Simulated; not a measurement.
# Cr2Ho2O8, PBE: a self-consistent calculation at fixed positions

Program: an electronic-structure code (development build), plane waves with its own PAW datasets. The cell is strained, with displaced atoms. It was generated, and needn't be a real material.

## Input

Lengths are in Å, energies in eV and positions fractional. Keys for the starting density, mixing and convergence are left out.

```yaml
crystal:
  lattice:
    - [-0.042034, 4.960918, -0.016752]
    - [4.876806, -0.042034, 0.066556]
    - [2.342426, 2.478309, -5.519826]
  atoms:
    - { symbol: Cr, position: [0.384299, 0.125339, 0.748979] }
    - { symbol: Cr, position: [0.626211, 0.856731, 0.255516] }
    - { symbol: Ho, position: [0.873982, 0.603462, 0.770465] }
    - { symbol: Ho, position: [0.106842, 0.372231, 0.267737] }
    - { symbol: O, position: [0.211876, 0.350948, 0.584126] }
    - { symbol: O, position: [0.839208, 0.201928, 0.102534] }
    - { symbol: O, position: [0.712136, 0.057713, 0.606816] }
    - { symbol: O, position: [0.543431, 0.703281, 0.108578] }
    - { symbol: O, position: [0.795813, 0.643149, 0.406675] }
    - { symbol: O, position: [0.12808, 0.792197, 0.919594] }
    - { symbol: O, position: [0.297499, 0.938253, 0.393266] }
    - { symbol: O, position: [0.432581, 0.277369, 0.915589] }
kpoints:
  mp_grid: { grid: [4, 4, 3], shift: [0.0, 0.5, 0.0] }
magnetization:
  spin_polarized: false
scf:
  occupations: { method: fermi_dirac }
  lower_state_search: "off"
hamiltonian:
  pseudopotentials: { kind: paw }
  xc: pbe
basis:
  ecutwfc: 420
```

## Result

- Free energy: -33937.3768 eV per cell, -2828.1147 eV per atom (its zero depends on the PAW datasets)
- Energy extrapolated to zero smearing: -33936.6672 eV per cell
- Valence electrons: 118
- k-points at the start of the run: 24
- Spin: not polarised

Electrons near each atom are the smooth valence density's integral over a sphere (radii in Å: Cr 1.40, Ho 1.40, O 0.95). The spheres may overlap, only waves up to 11 Å⁻¹ are summed, and the values aren't ionic charges.

| Atom | Electrons |
|---|---|
| Cr 1 | 16.47 |
| Cr 2 | 17.01 |
| Ho 3 | 19.05 |
| Ho 4 | 19.13 |
| O 5 | 5.74 |
| O 6 | 5.76 |
| O 7 | 5.79 |
| O 8 | 5.89 |
| O 9 | 5.81 |
| O 10 | 5.72 |
| O 11 | 5.75 |
| O 12 | 5.83 |

Long-wave Fourier components of the smooth valence density, as its integral over the cell times exp(-iG·r), in electrons:

| h k l | d, Å | Re | Im |
|---|---|---|---|
| 0 0 1 | 5.543 | 0.08 | -1.65 |
| 1 0 1 | 4.539 | -3.42 | 1.09 |
| 1 0 0 | 4.517 | 5.14 | 1.93 |
| 0 1 0 | 4.508 | -6.03 | -1.18 |
| 0 1 1 | 4.419 | -0.47 | 2.16 |
| 1 -1 0 | 3.507 | -2.98 | -0.42 |
| 1 1 1 | 3.448 | -3.25 | 0.14 |
| 1 -1 1 | 2.996 | 44.1 | -5.92 |
| 0 1 -1 | 2.984 | -3.92 | 2.07 |
| 1 0 2 | 2.973 | 2.33 | 2.08 |
| 1 0 -1 | 2.954 | -1.43 | 2.46 |
| 1 1 0 | 2.947 | -44.8 | -3.20 |
| 1 -1 -1 | 2.932 | -45.2 | -3.00 |
| 1 1 2 | 2.909 | 44.4 | -2.90 |

This state isn't known to be the ground state.
